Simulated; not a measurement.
# Ba2O6Fe2, a composed functional: a self-consistent calculation at fixed positions

Program: an electronic-structure code (development build), plane waves with its own PAW datasets. The cell is a known structure type with other elements put in, at an estimated volume. It was generated, and needn't be a real material.

## Input

Lengths are in Å, energies in eV and positions fractional. Keys for the starting density, mixing and convergence are left out.

```yaml
crystal:
  lattice:
    - [5.73622123, 0.0, 0.0]
    - [-2.86811061, 4.96771452, 0.0]
    - [0.0, 0.0, 4.84163626]
  atoms:
    - { symbol: Ba, position: [0.3333, 0.6667, 0.75] }
    - { symbol: Ba, position: [0.6666, 0.3333, 0.25] }
    - { symbol: O, position: [0.158, 0.316, 0.25] }
    - { symbol: O, position: [0.842, 0.158, 0.75] }
    - { symbol: O, position: [0.684, 0.842, 0.25] }
    - { symbol: O, position: [0.842, 0.684, 0.75] }
    - { symbol: O, position: [0.158, 0.842, 0.25] }
    - { symbol: O, position: [0.316, 0.158, 0.75] }
    - { symbol: Fe, position: [0.0, 0.0, 0.0] }
    - { symbol: Fe, position: [0.0, 0.0, 0.5] }
kpoints:
  mp_grid: { grid: [4, 4, 4], shift: [0.0, 0.0, 0.0] }
magnetization:
  spin_polarized: false
scf:
  occupations: { method: fermi_dirac, width: 0.0374 }
  lower_state_search: "off"
hamiltonian:
  pseudopotentials: { kind: paw }
  xc:
    exchange: { pbe: { weight: 1.0, kappa: 1.288, mu: 0.1903 } }
    correlation: pbe
basis:
  ecutwfc: 420
```

## Result

- Free energy: -24198.5365 eV per cell, -2419.8536 eV per atom (its zero depends on the PAW datasets)
- Energy extrapolated to zero smearing: -24198.5122 eV per cell
- Valence electrons: 88
- k-points at the start of the run: 21
- Spin: not polarised

Electrons near each atom are the smooth valence density's integral over a sphere (radii in Å: Ba 1.40, O 0.95, Fe 1.40). The spheres may overlap, only waves up to 11 Å⁻¹ are summed, and the values aren't ionic charges.

| Atom | Electrons |
|---|---|
| Ba 1 | 7.35 |
| Ba 2 | 7.35 |
| O 3 | 5.58 |
| O 4 | 5.58 |
| O 5 | 5.58 |
| O 6 | 5.58 |
| O 7 | 5.58 |
| O 8 | 5.58 |
| Fe 9 | 16.56 |
| Fe 10 | 16.56 |

Long-wave Fourier components of the smooth valence density, as its integral over the cell times exp(-iG·r), in electrons:

| h k l | d, Å | Re | Im |
|---|---|---|---|
| 0 1 0 | 4.968 | 28.6 | 0.00 |
| 1 0 0 | 4.968 | 28.6 | 0.00 |
| 1 -1 0 | 4.968 | 28.6 | 0.00 |
| 0 1 1 | 3.467 | -0.16 | 0.00 |
| 0 1 -1 | 3.467 | 0.16 | 0.00 |
| 1 0 1 | 3.467 | 0.16 | 0.00 |
| 1 0 -1 | 3.467 | -0.16 | 0.00 |
| 1 -1 1 | 3.467 | -0.16 | 0.00 |
| 1 -1 -1 | 3.467 | 0.16 | 0.00 |
| 1 1 0 | 2.868 | 19.8 | 0.00 |
| 1 -2 0 | 2.868 | 19.8 | 0.00 |
| 2 -1 0 | 2.868 | 19.8 | 0.00 |
| 0 2 0 | 2.484 | 6.33 | 0.00 |
| 2 0 0 | 2.484 | 6.33 | 0.00 |

This state isn't known to be the ground state.
